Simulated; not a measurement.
# NaZnYb2F11, PBE: a self-consistent calculation at fixed positions

Program: an electronic-structure code (development build), plane waves with its own PAW datasets. The cell is a known structure type with other elements put in, then strained and with its atoms displaced. It was generated, and needn't be a real material.

## Input

Lengths are in Å, energies in eV and positions fractional. Keys for the starting density, mixing and convergence are left out.

```yaml
crystal:
  lattice:
    - [4.699999, 3.506798, 0.025372]
    - [4.696621, -3.502244, 0.03537]
    - [3.500082, 0.012066, -7.171072]
  atoms:
    - { symbol: Na, position: [0.996756, 0.002953, 0.994161] }
    - { symbol: Zn, position: [0.999448, 0.977753, 0.483091] }
    - { symbol: Yb, position: [0.501331, 0.51951, 0.76025] }
    - { symbol: Yb, position: [0.47433, 0.485021, 0.239736] }
    - { symbol: F, position: [0.488336, 0.497308, 0.520772] }
    - { symbol: F, position: [0.35911, 0.636341, 0.004664] }
    - { symbol: F, position: [0.66526, 0.337392, 0.983195] }
    - { symbol: F, position: [0.23407, 0.230092, 0.353897] }
    - { symbol: F, position: [0.727376, 0.772114, 0.657441] }
    - { symbol: F, position: [0.273129, 0.285641, 0.881797] }
    - { symbol: F, position: [0.746889, 0.729652, 0.096608] }
    - { symbol: F, position: [0.253741, 0.833252, 0.667302] }
    - { symbol: F, position: [0.177916, 0.76712, 0.316606] }
    - { symbol: F, position: [0.769999, 0.193467, 0.313838] }
    - { symbol: F, position: [0.815615, 0.214487, 0.684453] }
kpoints:
  mp_grid: { grid: [4, 4, 3], shift: [0.5, 0.5, 0.0] }
magnetization:
  spin_polarized: false
scf:
  occupations: { method: fermi_dirac }
  lower_state_search: "off"
hamiltonian:
  pseudopotentials: { kind: paw }
  xc: pbe
basis:
  ecutwfc: 420
```

## Result

- Free energy: -41296.4362 eV per cell, -2753.0957 eV per atom (its zero depends on the PAW datasets)
- Energy extrapolated to zero smearing: -41295.9794 eV per cell
- Valence electrons: 146
- k-points at the start of the run: 24
- Spin: not polarised

Electrons near each atom are the smooth valence density's integral over a sphere (radii in Å: Na 1.40, Zn 1.40, Yb 1.40, F 0.96). The spheres may overlap, only waves up to 11 Å⁻¹ are summed, and the values aren't ionic charges.

| Atom | Electrons |
|---|---|
| Na 1 | 8.22 |
| Zn 2 | 11.17 |
| Yb 3 | 22.60 |
| Yb 4 | 22.18 |
| F 5 | 6.72 |
| F 6 | 6.77 |
| F 7 | 6.70 |
| F 8 | 6.69 |
| F 9 | 6.69 |
| F 10 | 6.69 |
| F 11 | 6.61 |
| F 12 | 6.67 |
| F 13 | 6.72 |
| F 14 | 6.68 |
| F 15 | 6.60 |

Long-wave Fourier components of the smooth valence density, as its integral over the cell times exp(-iG·r), in electrons:

| h k l | d, Å | Re | Im |
|---|---|---|---|
| 0 0 1 | 7.194 | -1.70 | 1.23 |
| 0 1 0 | 5.401 | -29.9 | 0.82 |
| 1 0 0 | 5.399 | -31.9 | -2.69 |
| 1 0 1 | 5.044 | -14.6 | -2.41 |
| 0 1 1 | 5.031 | -16.8 | -2.25 |
| 1 1 1 | 4.630 | 6.06 | 0.28 |
| 1 1 0 | 4.236 | 71.8 | 3.37 |
| 0 1 -1 | 3.844 | -6.68 | -0.66 |
| 1 0 -1 | 3.836 | -2.85 | 7.26 |
| 1 1 2 | 3.622 | -21.3 | 1.31 |
| 0 0 2 | 3.597 | -18.5 | 1.64 |
| 1 -1 0 | 3.505 | 56.0 | 4.77 |
| 1 0 2 | 3.472 | 53.2 | 7.33 |
| 0 1 2 | 3.463 | 54.9 | 3.32 |

This state isn't known to be the ground state.
